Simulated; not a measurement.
# Ag2Al2S4, r2SCAN: a self-consistent calculation at fixed positions

Program: an electronic-structure code (development build), plane waves with its own PAW datasets. The cell is strained, with displaced atoms. It was generated, and needn't be a real material.

## Input

Lengths are in Å, energies in eV and positions fractional. Keys for the starting density, mixing and convergence are left out.

```yaml
crystal:
  lattice:
    - [0.021692, 5.742222, 0.019166]
    - [5.684822, 0.021692, -0.014697]
    - [2.866495, 2.864693, -5.150596]
  atoms:
    - { symbol: Ag, position: [0.018894, 0.016127, 0.979255] }
    - { symbol: Ag, position: [0.77887, 0.257869, 0.463034] }
    - { symbol: Al, position: [0.531982, 0.515938, 0.990078] }
    - { symbol: Al, position: [0.238473, 0.698393, 0.453456] }
    - { symbol: S, position: [0.355388, 0.366889, 0.83173] }
    - { symbol: S, position: [0.615594, 0.17026, 0.208752] }
    - { symbol: S, position: [0.968171, 0.919564, 0.700917] }
    - { symbol: S, position: [0.165198, 0.652787, 0.204867] }
kpoints:
  mp_grid: { grid: [4, 4, 4], shift: [0.0, 0.0, 0.5] }
magnetization:
  spin_polarized: false
scf:
  occupations: { method: fermi_dirac }
  lower_state_search: "off"
hamiltonian:
  pseudopotentials: { kind: paw }
  xc: r2scan
basis:
  ecutwfc: 500
```

## Result

- Free energy: -19915.1338 eV per cell, -2489.3917 eV per atom (its zero depends on the PAW datasets)
- Energy extrapolated to zero smearing: -19915.1337 eV per cell
- Valence electrons: 68
- k-points at the start of the run: 32
- Spin: not polarised

Electrons near each atom are the smooth valence density's integral over a sphere (radii in Å: Ag 1.40, Al 1.40, S 1.32). The spheres may overlap, only waves up to 11 Å⁻¹ are summed, and the values aren't ionic charges.

| Atom | Electrons |
|---|---|
| Ag 1 | 18.41 |
| Ag 2 | 18.09 |
| Al 3 | 2.58 |
| Al 4 | 2.22 |
| S 5 | 5.51 |
| S 6 | 5.54 |
| S 7 | 5.46 |
| S 8 | 5.73 |

Long-wave Fourier components of the smooth valence density, as the integral over the cell of the density times exp(-iG·r), in electrons:

| h k l | d, Å | Re | Im |
|---|---|---|---|
| 0 0 1 | 5.153 | 3.73 | -2.41 |
| 1 0 0 | 5.030 | 18.1 | 9.25 |
| 1 0 1 | 5.002 | 13.4 | -13.9 |
| 0 1 1 | 4.989 | 10.1 | 14.4 |
| 0 1 0 | 4.967 | 13.8 | -17.8 |
| 1 1 1 | 4.055 | 0.89 | 0.69 |
| 1 -1 0 | 4.024 | 0.17 | -0.13 |
| 1 1 0 | 3.188 | 30.4 | 4.60 |
| 1 1 2 | 3.185 | 25.0 | -6.60 |
| 1 -1 -1 | 3.185 | 25.4 | -17.5 |
| 1 -1 1 | 3.159 | 26.1 | 13.5 |
| 1 0 -1 | 2.957 | 4.32 | -17.0 |
| 0 1 2 | 2.947 | 18.3 | -11.8 |
| 1 0 2 | 2.939 | 9.78 | 12.3 |

This state isn't known to be the ground state.
